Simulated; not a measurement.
# Ca3Sc2Se4Cu2S2, r2SCAN: a self-consistent calculation at fixed positions

Program: an electronic-structure code (development build), plane waves with its own PAW datasets. The cell is a stack of two films. It was generated, and needn't be a real material.

## Input

Lengths are in Å, energies in eV and positions fractional. Keys for the starting density, mixing and convergence are left out.

```yaml
crystal:
  lattice:
    - [3.969104, -0.009848, -0.010574]
    - [-0.980617, -6.932168, -0.012913]
    - [-0.030121, 0.025778, 11.111011]
  atoms:
    - { symbol: Ca, position: [0.78579, 0.862244, 0.03572] }
    - { symbol: Ca, position: [0.244634, 0.793403, 0.352134] }
    - { symbol: Sc, position: [0.506382, 0.321419, 0.205555] }
    - { symbol: Sc, position: [0.969595, 0.247441, 0.514307] }
    - { symbol: Se, position: [0.119334, 0.557767, 0.115423] }
    - { symbol: Se, position: [0.597632, 0.493946, 0.430113] }
    - { symbol: Se, position: [0.887758, 0.084281, 0.277589] }
    - { symbol: Se, position: [0.346313, 0.001037, 0.598846] }
    - { symbol: Cu, position: [0.488974, 0.294973, 0.900413] }
    - { symbol: Cu, position: [0.474684, 0.53188, 0.709353] }
    - { symbol: Ca, position: [0.985523, 0.905935, 0.809176] }
    - { symbol: S, position: [0.468837, 0.665615, 0.905426] }
    - { symbol: S, position: [0.466794, 0.165688, 0.714493] }
kpoints:
  mp_grid: { grid: [5, 3, 2], shift: [0.5, 0.0, 0.5] }
magnetization:
  spin_polarized: false
scf:
  occupations: { method: fermi_dirac }
  lower_state_search: "off"
hamiltonian:
  pseudopotentials: { kind: paw }
  xc: r2scan
basis:
  ecutwfc: 500
```

## Result

- Free energy: -46740.2441 eV per cell, -3595.4034 eV per atom (its zero depends on the PAW datasets)
- Energy extrapolated to zero smearing: -46740.1548 eV per cell
- Valence electrons: 166
- k-points at the start of the run: 15
- Spin: not polarised

Electrons near each atom are the smooth valence density's integral over a sphere (radii in Å: Ca 1.40, Sc 1.40, Se 1.40, Cu 1.40, S 1.32). The spheres may overlap, only waves up to 11 Å⁻¹ are summed, and the values aren't ionic charges.

| Atom | Electrons |
|---|---|
| Ca 1 | 8.75 |
| Ca 2 | 8.43 |
| Sc 3 | 9.44 |
| Sc 4 | 9.48 |
| Se 5 | 15.13 |
| Se 6 | 15.15 |
| Se 7 | 15.23 |
| Se 8 | 16.04 |
| Cu 9 | 18.29 |
| Cu 10 | 18.22 |
| Ca 11 | 8.56 |
| S 12 | 5.54 |
| S 13 | 6.47 |

Long-wave Fourier components of the smooth valence density, as its integral over the cell times exp(-iG·r), in electrons:

| h k l | d, Å | Re | Im |
|---|---|---|---|
| 0 0 1 | 11.111 | -4.32 | 4.47 |
| 0 1 0 | 6.934 | -12.8 | -15.1 |
| 0 1 -1 | 5.895 | -8.42 | 5.50 |
| 0 1 1 | 5.871 | -7.29 | 5.10 |
| 0 0 2 | 5.555 | -9.81 | 2.09 |
| 0 1 -2 | 4.345 | -10.8 | 1.12 |
| 0 1 2 | 4.326 | 3.24 | 1.32 |
| 1 0 0 | 3.931 | -29.5 | -6.40 |
| 1 0 -1 | 3.713 | -7.85 | 33.9 |
| 0 0 3 | 3.704 | 0.06 | 2.59 |
| 1 0 1 | 3.699 | 14.5 | -29.0 |
| 1 -1 0 | 3.642 | 22.6 | -12.0 |
| 0 2 0 | 3.467 | 21.2 | -0.85 |
| 1 -1 -1 | 3.464 | -13.7 | -17.9 |

This state isn't known to be the ground state.
